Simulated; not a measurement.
# SnB, a composed functional: a self-consistent calculation at fixed positions

Program: an electronic-structure code (development build), plane waves with its own PAW datasets. The system is an isolated atom, molecule or cluster in a periodic box.

## Input

Lengths are in Å, energies in eV and positions fractional. Keys for the starting density, mixing and convergence are left out.

```yaml
crystal:
  lattice:
    - [9.824143, 0.0, 0.0]
    - [0.0, 9.732325, 0.0]
    - [0.0, 0.0, 9.667032]
  atoms:
    - { symbol: Sn, position: [0.564400063, 0.556430682, 0.435517508], spin: 0.5 }
    - { symbol: B, position: [0.435599937, 0.443569318, 0.564482492], spin: 0.5 }
kpoints:
  mp_grid: { grid: [1, 1, 1], shift: [0.0, 0.0, 0.0] }
magnetization:
  spin_polarized: true
scf:
  occupations: { method: gaussian, width: 0.0219 }
hamiltonian:
  pseudopotentials: { kind: paw }
  xc: { exchange: r2scan, correlation: pbe }
basis:
  ecutwfc: 500
```

## Result

- Free energy: -6188.1327 eV per cell, -3094.0663 eV per atom (its zero depends on the PAW datasets)
- Energy extrapolated to zero smearing: -6188.1327 eV per cell
- Valence electrons: 17
- k-points at the start of the run: 1
- Spin: collinear
- Total spin moment of the cell: about 3.0 μB

Electrons near each atom are the smooth valence density's integral over a sphere (radii in Å: Sn 1.40, B 1.15). The spheres may overlap, only waves up to 11 Å⁻¹ are summed, and the values aren't ionic charges. The spin moments are the program's own, from other spheres that don't overlap.

| Atom | Electrons | Spin moment, μB |
|---|---|---|
| Sn 1 | 12.20 | 0.12 |
| B 2 | 2.27 | 0.73 |

Long-wave Fourier components of the smooth valence density, as its integral over the cell times exp(-iG·r), in electrons:

| h k l | d, Å | Re | Im |
|---|---|---|---|
| 1 0 0 | 9.824 | -14.6 | 4.02 |
| 0 1 0 | 9.732 | -14.9 | 3.54 |
| 0 0 1 | 9.667 | -14.6 | -4.02 |
| 1 1 0 | 6.914 | 10.7 | -6.65 |
| 1 -1 0 | 6.914 | 14.9 | -0.49 |
| 1 0 1 | 6.891 | 14.9 | 0.00 |
| 1 0 -1 | 6.891 | 10.2 | -6.98 |
| 0 1 1 | 6.859 | 14.9 | 0.49 |
| 0 1 -1 | 6.859 | 10.7 | -6.65 |
| 1 1 1 | 5.624 | -13.1 | 3.22 |
| 1 1 -1 | 5.624 | -5.45 | 8.37 |
| 1 -1 1 | 5.624 | -13.1 | -3.23 |
| 1 -1 -1 | 5.624 | -12.6 | 4.08 |
| 2 0 0 | 4.912 | 9.08 | -6.42 |

This state isn't known to be the ground state.
